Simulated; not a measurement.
# N2Y4, PBE: a self-consistent calculation at fixed positions

Program: an electronic-structure code (development build), plane waves with its own PAW datasets. The cell is a known structure type with other elements put in, at an estimated volume. It was generated, and needn't be a real material.

## Input

Lengths are in Å, energies in eV and positions fractional. Keys for the starting density, mixing and convergence are left out.

```yaml
crystal:
  lattice:
    - [0.0, 4.864461, 4.864461]
    - [4.864461, 0.0, 4.864461]
    - [4.864461, 4.864461, 0.0]
  atoms:
    - { symbol: "N", position: [0.0, 0.0, 0.0] }
    - { symbol: "N", position: [0.25, 0.25, 0.25] }
    - { symbol: "Y", position: [0.125, 0.125, 0.125] }
    - { symbol: "Y", position: [0.625, 0.125, 0.125] }
    - { symbol: "Y", position: [0.125, 0.125, 0.625] }
    - { symbol: "Y", position: [0.125, 0.625, 0.125] }
kpoints:
  mp_grid: { grid: [3, 3, 3], shift: [0.0, 0.0, 0.0] }
magnetization:
  spin_polarized: false
scf:
  occupations: { method: fermi_dirac }
  lower_state_search: "off"
hamiltonian:
  pseudopotentials: { kind: paw }
  xc: pbe
basis:
  ecutwfc: 420
```

## Result

- Free energy: -16162.6018 eV per cell, -2693.7670 eV per atom (its zero depends on the PAW datasets)
- Energy extrapolated to zero smearing: -16162.4626 eV per cell
- Valence electrons: 54
- k-points at the start of the run: 4
- Spin: not polarised

Electrons near each atom are the smooth valence density's integral over a sphere (radii in Å: N 1.02, Y 1.40). The spheres may overlap, only waves up to 11 Å⁻¹ are summed, and the values aren't ionic charges.

| Atom | Electrons |
|---|---|
| N 1 | 5.13 |
| N 2 | 5.13 |
| Y 3 | 9.12 |
| Y 4 | 9.12 |
| Y 5 | 9.12 |
| Y 6 | 9.12 |

Long-wave Fourier components of the smooth valence density, as its integral over the cell times exp(-iG·r), in electrons:

| h k l | d, Å | Re | Im |
|---|---|---|---|
| 0 0 1 | 5.617 | 16.5 | -16.5 |
| 0 1 0 | 5.617 | 16.5 | -16.5 |
| 1 0 0 | 5.617 | 16.5 | -16.5 |
| 1 1 1 | 5.617 | 16.5 | 16.5 |
| 0 1 -1 | 3.440 | 8.23 | 0.00 |
| 1 0 -1 | 3.440 | 8.23 | 0.00 |
| 1 1 2 | 3.440 | 8.23 | 0.00 |
| 1 2 1 | 3.440 | 8.23 | 0.00 |
| 1 -1 0 | 3.440 | 8.23 | 0.00 |
| 2 1 1 | 3.440 | 8.23 | 0.00 |
| 0 1 2 | 2.933 | -3.64 | -3.64 |
| 0 2 1 | 2.933 | -3.64 | -3.64 |
| 1 0 2 | 2.933 | -3.64 | -3.64 |
| 1 1 -1 | 2.933 | -3.64 | 3.64 |

This state isn't known to be the ground state.
